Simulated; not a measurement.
# Cu2AlKTe2, PBEsol: a self-consistent calculation at fixed positions

Program: an electronic-structure code (development build), plane waves with its own PAW datasets. The cell is a crystal's, with a point defect. It was generated, and needn't be a real material.

## Input

Lengths are in Å, energies in eV and positions fractional. Keys for the starting density, mixing and convergence are left out.

```yaml
crystal:
  lattice:
    - [2.109551, 3.70383, -0.012743]
    - [-2.116949, 3.708101, -0.021907]
    - [0.020445, -0.044631, 9.588086]
  atoms:
    - { symbol: Cu, position: [0.333831, 0.335815, 0.74223] }
    - { symbol: Cu, position: [0.629966, 0.697822, 0.248532] }
    - { symbol: Al, position: [0.011548, 0.985454, 0.002439] }
    - { symbol: K, position: [0.974485, 0.024031, 0.489132] }
    - { symbol: Te, position: [0.271625, 0.397819, 0.259162] }
    - { symbol: Te, position: [0.665069, 0.648292, 0.750106] }
kpoints:
  mp_grid: { grid: [5, 5, 2], shift: [0.0, 0.5, 0.0] }
magnetization:
  spin_polarized: false
scf:
  occupations: { method: fermi_dirac }
  lower_state_search: "off"
hamiltonian:
  pseudopotentials: { kind: paw }
  xc: pbesol
basis:
  ecutwfc: 420
```

## Result

- Free energy: -29021.4312 eV per cell, -4836.9052 eV per atom (its zero depends on the PAW datasets)
- Energy extrapolated to zero smearing: -29021.4237 eV per cell
- Valence electrons: 82
- k-points at the start of the run: 26
- Spin: not polarised

Electrons near each atom are the smooth valence density's integral over a sphere (radii in Å: Cu 1.40, Al 1.40, K 1.40, Te 1.40). The spheres may overlap, only waves up to 11 Å⁻¹ are summed, and the values aren't ionic charges.

| Atom | Electrons |
|---|---|
| Cu 1 | 18.73 |
| Cu 2 | 18.75 |
| Al 3 | 1.55 |
| K 4 | 7.87 |
| Te 5 | 14.34 |
| Te 6 | 14.30 |

Long-wave Fourier components of the smooth valence density, as its integral over the cell times exp(-iG·r), in electrons:

| h k l | d, Å | Re | Im |
|---|---|---|---|
| 0 0 1 | 9.588 | -7.36 | -0.59 |
| 0 0 2 | 4.794 | -50.9 | 0.40 |
| 1 1 0 | 3.706 | -17.9 | -0.56 |
| 0 1 0 | 3.675 | -21.8 | 2.81 |
| 1 0 0 | 3.668 | -19.1 | -2.68 |
| 1 1 -1 | 3.467 | 3.87 | -1.78 |
| 1 1 1 | 3.446 | -12.5 | -0.95 |
| 0 1 -1 | 3.441 | -17.0 | 3.24 |
| 1 0 -1 | 3.427 | -9.64 | 1.92 |
| 1 0 1 | 3.425 | 0.73 | -1.07 |
| 0 1 1 | 3.422 | 9.04 | 0.85 |
| 0 0 3 | 3.196 | -1.06 | -1.10 |
| 1 1 -2 | 2.945 | 27.0 | -0.23 |
| 0 1 -2 | 2.928 | 30.2 | -4.55 |

This state isn't known to be the ground state.
